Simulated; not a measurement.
# Sr2CuPt2Cl2, PBE: a self-consistent calculation at fixed positions

Program: an electronic-structure code (development build), plane waves with its own PAW datasets. The cell is a known structure type with other elements put in, at an estimated volume. It was generated, and needn't be a real material.

## Input

Lengths are in Å, energies in eV and positions fractional. Keys for the starting density, mixing and convergence are left out.

```yaml
crystal:
  lattice:
    - [0.0, 4.156778, 0.0]
    - [4.156778, 0.0, 0.0]
    - [2.078389, 2.078389, -8.166107]
  atoms:
    - { symbol: Sr, position: [0.3922, 0.3922, 0.2156] }
    - { symbol: Sr, position: [0.6078, 0.6078, 0.7844] }
    - { symbol: Cu, position: [0.0, 0.0, 0.0] }
    - { symbol: Pt, position: [0.5, 0.0, 0.0] }
    - { symbol: Pt, position: [0.0, 0.5, 0.0] }
    - { symbol: Cl, position: [0.1832, 0.1832, 0.6336] }
    - { symbol: Cl, position: [0.8168, 0.8168, 0.3664] }
kpoints:
  mp_grid: { grid: [5, 5, 3], shift: [0.0, 0.0, 0.0] }
magnetization:
  spin_polarized: false
scf:
  occupations: { method: fermi_dirac, width: 0.0208 }
  lower_state_search: "off"
hamiltonian:
  pseudopotentials: { kind: paw }
  xc: pbe
basis:
  ecutwfc: 420
```

## Result

- Free energy: -40919.9794 eV per cell, -5845.7113 eV per atom (its zero depends on the PAW datasets)
- Energy extrapolated to zero smearing: -40919.9781 eV per cell
- Valence electrons: 89
- k-points at the start of the run: 24
- Spin: not polarised

Electrons near each atom are the smooth valence density's integral over a sphere (radii in Å: Sr 1.40, Cu 1.40, Pt 1.40, Cl 1.28). The spheres may overlap, only waves up to 11 Å⁻¹ are summed, and the values aren't ionic charges.

| Atom | Electrons |
|---|---|
| Sr 1 | 8.28 |
| Sr 2 | 8.28 |
| Cu 3 | 21.03 |
| Pt 4 | 17.81 |
| Pt 5 | 17.81 |
| Cl 6 | 6.21 |
| Cl 7 | 6.21 |

Long-wave Fourier components of the smooth valence density, as its integral over the cell times exp(-iG·r), in electrons:

| h k l | d, Å | Re | Im |
|---|---|---|---|
| 0 0 1 | 8.166 | 46.9 | 0.00 |
| 0 0 2 | 4.083 | 31.1 | 0.00 |
| 0 1 0 | 4.028 | 10.5 | 0.00 |
| 0 1 1 | 4.028 | 10.5 | 0.00 |
| 1 0 0 | 4.028 | 10.5 | 0.00 |
| 1 0 1 | 4.028 | 10.5 | 0.00 |
| 0 1 2 | 3.304 | 12.0 | 0.00 |
| 0 1 -1 | 3.304 | 12.0 | 0.00 |
| 1 0 2 | 3.304 | 12.0 | 0.00 |
| 1 0 -1 | 3.304 | 12.0 | 0.00 |
| 1 1 1 | 2.939 | 8.93 | 0.00 |
| 1 -1 0 | 2.939 | 8.93 | 0.00 |
| 1 1 0 | 2.766 | -8.49 | 0.00 |
| 1 1 2 | 2.766 | -8.49 | 0.00 |

This state isn't known to be the ground state.
